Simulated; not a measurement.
# Gd2LaRb, r2SCAN: a self-consistent calculation at fixed positions

Program: an electronic-structure code (development build), plane waves with its own PAW datasets. The cell is a known structure type with other elements put in, at an estimated volume. It was generated, and needn't be a real material.

## Input

Lengths are in Å, energies in eV and positions fractional. Keys for the starting density, mixing and convergence are left out.

```yaml
crystal:
  lattice:
    - [4.536379, 0.0, 0.0]
    - [-2.268189, 3.928621, 0.0]
    - [0.0, -2.619077, 8.090741]
  atoms:
    - { symbol: Gd, position: [0.2351, 0.4702, 0.7053] }
    - { symbol: Gd, position: [0.7649, 0.5298, 0.2947] }
    - { symbol: La, position: [0.5, 0.0, 0.5] }
    - { symbol: Rb, position: [0.0, 0.0, 0.0] }
kpoints:
  mp_grid: { grid: [5, 5, 3], shift: [0.0, 0.5, 0.5] }
magnetization:
  spin_polarized: false
scf:
  occupations: { method: fermi_dirac }
  lower_state_search: standard
hamiltonian:
  pseudopotentials: { kind: paw }
  xc: r2scan
basis:
  ecutwfc: 500
```

## Result

- Free energy: -28216.6785 eV per cell, -7054.1696 eV per atom (its zero depends on the PAW datasets)
- Energy extrapolated to zero smearing: -28216.5967 eV per cell
- Valence electrons: 56
- k-points at the start of the run: 24
- Spin: not polarised

Electrons near each atom are the smooth valence density's integral over a sphere (radii in Å: Gd 1.40, La 1.40, Rb 1.40). The spheres may overlap, only waves up to 11 Å⁻¹ are summed, and the values aren't ionic charges.

| Atom | Electrons |
|---|---|
| Gd 1 | 15.94 |
| Gd 2 | 15.94 |
| La 3 | 8.47 |
| Rb 4 | 7.52 |

Long-wave Fourier components of the smooth valence density, as its integral over the cell times exp(-iG·r), in electrons:

| h k l | d, Å | Re | Im |
|---|---|---|---|
| 0 0 1 | 8.091 | -10.8 | 0.00 |
| 0 0 2 | 4.045 | -10.4 | 0.00 |
| 1 -1 0 | 3.878 | 2.05 | 0.00 |
| 0 1 -1 | 3.878 | 2.05 | 0.00 |
| 1 0 0 | 3.878 | 2.05 | 0.00 |
| 0 1 0 | 3.738 | -13.5 | 0.00 |
| 1 0 -1 | 3.738 | -13.5 | 0.00 |
| 1 -1 1 | 3.738 | -13.5 | 0.00 |
| 1 -1 -1 | 3.298 | 30.0 | 0.00 |
| 1 0 1 | 3.298 | 30.0 | 0.00 |
| 0 1 -2 | 3.298 | 30.0 | 0.00 |
| 0 1 1 | 3.054 | 9.94 | 0.00 |
| 1 0 -2 | 3.054 | 9.95 | 0.00 |
| 1 -1 2 | 3.054 | 9.95 | 0.00 |

This state isn't known to be the ground state.
